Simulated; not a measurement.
# OBr2, PBE: a self-consistent calculation at fixed positions

Program: an electronic-structure code (development build), plane waves with its own PAW datasets. The system is an isolated atom, molecule or cluster in a periodic box.

## Input

Lengths are in Å, energies in eV and positions fractional. Keys for the starting density, mixing and convergence are left out.

```yaml
crystal:
  lattice:
    - [8.874556, 0.0, 0.0]
    - [0.0, 8.095732, 0.0]
    - [0.0, 0.0, 9.624191]
  atoms:
    - { symbol: O, position: [0.59447695, 0.444535079, 0.559681168] }
    - { symbol: Br, position: [0.40552305, 0.479283829, 0.62606343] }
    - { symbol: Br, position: [0.583720051, 0.555464921, 0.37393657] }
kpoints:
  mp_grid: { grid: [1, 1, 1], shift: [0.0, 0.0, 0.0] }
magnetization:
  spin_polarized: false
scf:
  occupations: { method: gaussian, width: 0.0782 }
  lower_state_search: "off"
hamiltonian:
  pseudopotentials: { kind: paw }
  xc: pbe
basis:
  ecutwfc: 420
```

## Result

- Free energy: -6130.0606 eV per cell, -2043.3535 eV per atom (its zero depends on the PAW datasets)
- Energy extrapolated to zero smearing: -6130.0606 eV per cell
- Valence electrons: 20
- k-points at the start of the run: 1
- Spin: not polarised

Electrons near each atom are the smooth valence density's integral over a sphere (radii in Å: O 0.95, Br 1.40). The spheres may overlap, only waves up to 11 Å⁻¹ are summed, and the values aren't ionic charges.

| Atom | Electrons |
|---|---|
| O 1 | 5.49 |
| Br 2 | 6.23 |
| Br 3 | 5.95 |

Long-wave Fourier components of the smooth valence density, as its integral over the cell times exp(-iG·r), in electrons:

| h k l | d, Å | Re | Im |
|---|---|---|---|
| 0 0 1 | 9.624 | -14.4 | 2.12 |
| 1 0 0 | 8.875 | -15.4 | 2.92 |
| 0 1 0 | 8.096 | -17.2 | -0.71 |
| 1 0 1 | 6.524 | 14.3 | -4.31 |
| 1 0 -1 | 6.524 | 8.02 | -1.09 |
| 0 1 1 | 6.195 | 14.9 | -1.16 |
| 0 1 -1 | 6.195 | 9.91 | 2.96 |
| 1 1 0 | 5.981 | 13.0 | -1.92 |
| 1 -1 0 | 5.981 | 13.6 | -3.05 |
| 1 1 1 | 5.080 | -14.2 | 3.89 |
| 1 1 -1 | 5.080 | -5.16 | -0.67 |
| 1 -1 1 | 5.080 | -10.2 | 3.92 |
| 1 -1 -1 | 5.080 | -8.90 | 2.15 |
| 0 0 2 | 4.812 | 3.76 | -3.45 |

This state isn't known to be the ground state.
